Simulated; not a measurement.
# Zr8O16, PBE +U: a self-consistent calculation at fixed positions

Program: an electronic-structure code (development build), plane waves with its own PAW datasets. The cell is a crystal's, with a point defect. It was generated, and needn't be a real material.

## Input

Lengths are in Å, energies in eV and positions fractional. Keys for the starting density, mixing and convergence are left out.

```yaml
crystal:
  lattice:
    - [0.0, 5.15208515, 5.15208515]
    - [5.15208515, 0.0, 5.15208515]
    - [5.15208515, 5.15208515, 0.0]
  atoms:
    - { symbol: Zr, position: [0.007563142, 0.007563142, 0.007563142] }
    - { symbol: Zr, position: [0.007563142, 0.007563142, 0.477310573] }
    - { symbol: Zr, position: [0.007563142, 0.477310573, 0.007563142] }
    - { symbol: Zr, position: [0.0, 0.5, 0.5] }
    - { symbol: Zr, position: [0.477310573, 0.007563142, 0.007563142] }
    - { symbol: Zr, position: [0.5, 0.0, 0.5] }
    - { symbol: Zr, position: [0.5, 0.5, 0.0] }
    - { symbol: Zr, position: [0.5, 0.5, 0.5] }
    - { symbol: O, position: [0.125, 0.125, 0.125] }
    - { symbol: O, position: [0.125, 0.125, 0.625] }
    - { symbol: O, position: [0.125, 0.625, 0.125] }
    - { symbol: O, position: [0.125, 0.625, 0.625] }
    - { symbol: O, position: [0.625, 0.125, 0.125] }
    - { symbol: O, position: [0.625, 0.125, 0.625] }
    - { symbol: O, position: [0.625, 0.625, 0.125] }
    - { symbol: O, position: [0.625, 0.625, 0.625] }
    - { symbol: O, position: [0.375, 0.375, 0.375] }
    - { symbol: O, position: [0.375, 0.375, 0.875] }
    - { symbol: O, position: [0.375, 0.875, 0.375] }
    - { symbol: O, position: [0.375, 0.875, 0.875] }
    - { symbol: O, position: [0.875, 0.375, 0.375] }
    - { symbol: O, position: [0.875, 0.375, 0.875] }
    - { symbol: O, position: [0.875, 0.875, 0.375] }
    - { symbol: O, position: [0.875, 0.875, 0.875], spin: 1.0 }
kpoints:
  mp_grid: { grid: [3, 3, 3], shift: [0.0, 0.0, 0.0] }
magnetization:
  spin_polarized: true
scf:
  occupations: { method: fermi_dirac }
hamiltonian:
  pseudopotentials: { kind: paw }
  xc: pbe
  hubbard:
    projectors: all-electron-ortho-atomic
    sites: [{ species: O, l: p, u_eff: 5.6 }]
basis:
  ecutwfc: 420
total_charge: 1
```

## Result

- Free energy: -42564.3335 eV per cell, -1773.5139 eV per atom (its zero depends on the PAW datasets)
- Energy extrapolated to zero smearing: -42564.3333 eV per cell
- Valence electrons: 191
- k-points at the start of the run: 14 (the crystal's symmetry wasn't imposed)
- Spin: collinear
- Total spin moment of the cell: about 1.0 μB

Electrons near each atom are the smooth valence density's integral over a sphere (radii in Å: Zr 1.40, O 0.95). The spheres may overlap, only waves up to 11 Å⁻¹ are summed, and the values aren't ionic charges. The spin moments are the program's own, from other spheres that don't overlap.

| Atom | Electrons | Spin moment, μB |
|---|---|---|
| Zr 1 | 9.94 | 0.00 |
| Zr 2 | 9.94 | 0.00 |
| Zr 3 | 9.94 | 0.00 |
| Zr 4 | 9.87 | 0.00 |
| Zr 5 | 9.94 | 0.00 |
| Zr 6 | 9.87 | 0.00 |
| Zr 7 | 9.87 | 0.00 |
| Zr 8 | 9.87 | 0.00 |
| O 9 | 5.96 | 0.01 |
| O 10 | 5.82 | 0.00 |
| O 11 | 5.80 | 0.09 |
| O 12 | 5.82 | 0.00 |
| O 13 | 5.82 | 0.00 |
| O 14 | 5.80 | 0.09 |
| O 15 | 5.82 | 0.00 |
| O 16 | 5.83 | 0.00 |
| O 17 | 5.83 | 0.02 |
| O 18 | 5.85 | 0.00 |
| O 19 | 5.85 | 0.00 |
| O 20 | 5.85 | 0.00 |
| O 21 | 5.85 | 0.00 |
| O 22 | 5.85 | 0.00 |
| O 23 | 5.85 | 0.00 |
| O 24 | 5.55 | 0.78 |

Long-wave Fourier components of the smooth valence density, as its integral over the cell times exp(-iG·r), in electrons:

| h k l | d, Å | Re | Im |
|---|---|---|---|
| 0 0 1 | 5.949 | -0.11 | -2.72 |
| 0 1 0 | 5.949 | -0.11 | -2.72 |
| 1 0 0 | 5.949 | -0.11 | -2.72 |
| 1 1 1 | 5.949 | 0.11 | -2.72 |
| 0 1 1 | 5.152 | 0.00 | -3.45 |
| 1 0 1 | 5.152 | 0.00 | -3.31 |
| 1 1 0 | 5.152 | 0.00 | -3.45 |
| 1 2 1 | 3.643 | 0.12 | 0.00 |
| 2 1 1 | 3.643 | -0.05 | 0.00 |
| 0 1 -1 | 3.643 | 0.05 | 0.00 |
| 1 0 -1 | 3.643 | -0.12 | 0.00 |
| 1 1 2 | 3.643 | -0.05 | 0.00 |
| 1 -1 0 | 3.643 | 0.05 | 0.00 |
| 0 1 2 | 3.107 | -0.08 | -0.74 |

This state isn't known to be the ground state.
